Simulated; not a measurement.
# Cd3Ca3As3, a composed functional: a self-consistent calculation at fixed positions

Program: an electronic-structure code (development build), plane waves with its own PAW datasets. The cell is a known structure type with other elements put in, at an estimated volume. It was generated, and needn't be a real material.

## Input

Lengths are in Å, energies in eV and positions fractional. Keys for the starting density, mixing and convergence are left out.

```yaml
crystal:
  lattice:
    - [7.298661, 0.0, 0.0]
    - [-3.64933, 6.320829, 0.0]
    - [0.0, 0.0, 4.326108]
  atoms:
    - { symbol: Cd, position: [0.2492, 0.0, 0.0] }
    - { symbol: Cd, position: [0.7508, 0.7508, 0.0] }
    - { symbol: Cd, position: [0.0, 0.2492, 0.0] }
    - { symbol: Ca, position: [0.5854, 0.0, 0.5] }
    - { symbol: Ca, position: [0.4146, 0.4146, 0.5] }
    - { symbol: Ca, position: [0.0, 0.5854, 0.5] }
    - { symbol: As, position: [0.3333, 0.6667, 0.0] }
    - { symbol: As, position: [0.6667, 0.3333, 0.0] }
    - { symbol: As, position: [0.0, 0.0, 0.5] }
kpoints:
  mp_grid: { grid: [3, 3, 4], shift: [0.0, 0.0, 0.0] }
magnetization:
  spin_polarized: false
scf:
  occupations: { method: cold, width: 0.0413 }
  lower_state_search: "off"
hamiltonian:
  pseudopotentials: { kind: paw }
  xc: { exchange: { b88: 0.68, pbe: 0.32 }, correlation: pbe }
basis:
  ecutwfc: 420
```

## Result

- Free energy: -44857.5392 eV per cell, -4984.1710 eV per atom (its zero depends on the PAW datasets)
- Energy extrapolated to zero smearing: -44857.5388 eV per cell
- Valence electrons: 135
- k-points at the start of the run: 12
- Spin: not polarised

Electrons near each atom are the smooth valence density's integral over a sphere (radii in Å: Cd 1.40, Ca 1.40, As 1.40). The spheres may overlap, only waves up to 11 Å⁻¹ are summed, and the values aren't ionic charges.

| Atom | Electrons |
|---|---|
| Cd 1 | 18.83 |
| Cd 2 | 18.83 |
| Cd 3 | 18.83 |
| Ca 4 | 8.49 |
| Ca 5 | 8.49 |
| Ca 6 | 8.49 |
| As 7 | 14.12 |
| As 8 | 14.12 |
| As 9 | 14.11 |

Long-wave Fourier components of the smooth valence density, as its integral over the cell times exp(-iG·r), in electrons:

| h k l | d, Å | Re | Im |
|---|---|---|---|
| 1 0 0 | 6.321 | 12.2 | 0.00 |
| 0 1 0 | 6.321 | 12.2 | 0.00 |
| 1 -1 0 | 6.321 | 12.1 | 0.00 |
| 0 0 1 | 4.326 | 39.5 | 0.00 |
| 1 1 0 | 3.649 | 11.0 | -17.6 |
| 2 -1 0 | 3.649 | 11.0 | 17.6 |
| 1 -2 0 | 3.649 | 11.0 | -17.6 |
| 0 1 1 | 3.570 | -2.71 | 0.00 |
| 0 1 -1 | 3.570 | -2.71 | 0.00 |
| 1 0 1 | 3.570 | -2.71 | 0.00 |
| 1 0 -1 | 3.570 | -2.71 | 0.00 |
| 1 -1 1 | 3.570 | -2.73 | 0.00 |
| 1 -1 -1 | 3.570 | -2.73 | 0.00 |
| 2 0 0 | 3.160 | -2.57 | 0.00 |

This state isn't known to be the ground state.
